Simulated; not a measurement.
# Co4As4, PBE: a self-consistent calculation at fixed positions

Program: an electronic-structure code (development build), plane waves with its own PAW datasets. The cell is strained, with displaced atoms. It was generated, and needn't be a real material.

## Input

Lengths are in Å, energies in eV and positions fractional. Keys for the starting density, mixing and convergence are left out.

```yaml
crystal:
  lattice:
    - [5.901993, 0.034298, 0.01301]
    - [0.030926, 5.304949, 0.014528]
    - [0.007665, 0.009493, 3.456577]
  atoms:
    - { symbol: Co, position: [0.23463, 0.007346, 0.231647] }
    - { symbol: Co, position: [0.749034, 0.999629, 0.726217] }
    - { symbol: Co, position: [0.755565, 0.515574, 0.717816] }
    - { symbol: Co, position: [0.240178, 0.478986, 0.217035] }
    - { symbol: As, position: [0.603506, 0.256258, 0.296868] }
    - { symbol: As, position: [0.375137, 0.763869, 0.750725] }
    - { symbol: As, position: [0.118586, 0.244067, 0.74906] }
    - { symbol: As, position: [0.88625, 0.77075, 0.251211] }
kpoints:
  mp_grid: { grid: [3, 4, 5], shift: [0.5, 0.5, 0.5] }
magnetization:
  spin_polarized: false
scf:
  occupations: { method: methfessel_paxton, width: 0.0221 }
  lower_state_search: "off"
hamiltonian:
  pseudopotentials: { kind: paw }
  xc: pbe
basis:
  ecutwfc: 420
```

## Result

- Free energy: -39929.5029 eV per cell, -4991.1879 eV per atom (its zero depends on the PAW datasets)
- Energy extrapolated to zero smearing: -39929.5028 eV per cell
- Valence electrons: 128
- k-points at the start of the run: 30
- Spin: not polarised

Electrons near each atom are the smooth valence density's integral over a sphere (radii in Å: Co 1.39, As 1.40). The spheres may overlap, only waves up to 11 Å⁻¹ are summed, and the values aren't ionic charges.

| Atom | Electrons |
|---|---|
| Co 1 | 17.43 |
| Co 2 | 17.33 |
| Co 3 | 17.12 |
| Co 4 | 17.21 |
| As 5 | 14.45 |
| As 6 | 14.34 |
| As 7 | 14.61 |
| As 8 | 14.53 |

Long-wave Fourier components of the smooth valence density, as the integral over the cell of the density times exp(-iG·r), in electrons:

| h k l | d, Å | Re | Im |
|---|---|---|---|
| 1 0 0 | 5.902 | 2.74 | -1.54 |
| 0 1 0 | 5.305 | 2.98 | -1.33 |
| 1 1 0 | 3.968 | -3.14 | 0.79 |
| 1 -1 0 | 3.923 | 5.20 | -1.36 |
| 0 0 1 | 3.457 | -3.68 | 0.40 |
| 1 0 1 | 2.988 | -21.0 | -11.6 |
| 1 0 -1 | 2.977 | 25.8 | -9.05 |
| 2 0 0 | 2.951 | -44.9 | -2.94 |
| 0 1 1 | 2.903 | -3.41 | 2.42 |
| 0 1 -1 | 2.889 | 2.66 | 2.00 |
| 0 2 0 | 2.652 | 10.4 | 3.81 |
| 1 1 1 | 2.615 | 25.8 | -1.07 |
| 1 1 -1 | 2.597 | -29.0 | 0.11 |
| 1 -1 -1 | 2.595 | 27.1 | 8.01 |

This state isn't known to be the ground state. Spin polarisation was switched off, and a magnetic state may lie much lower.
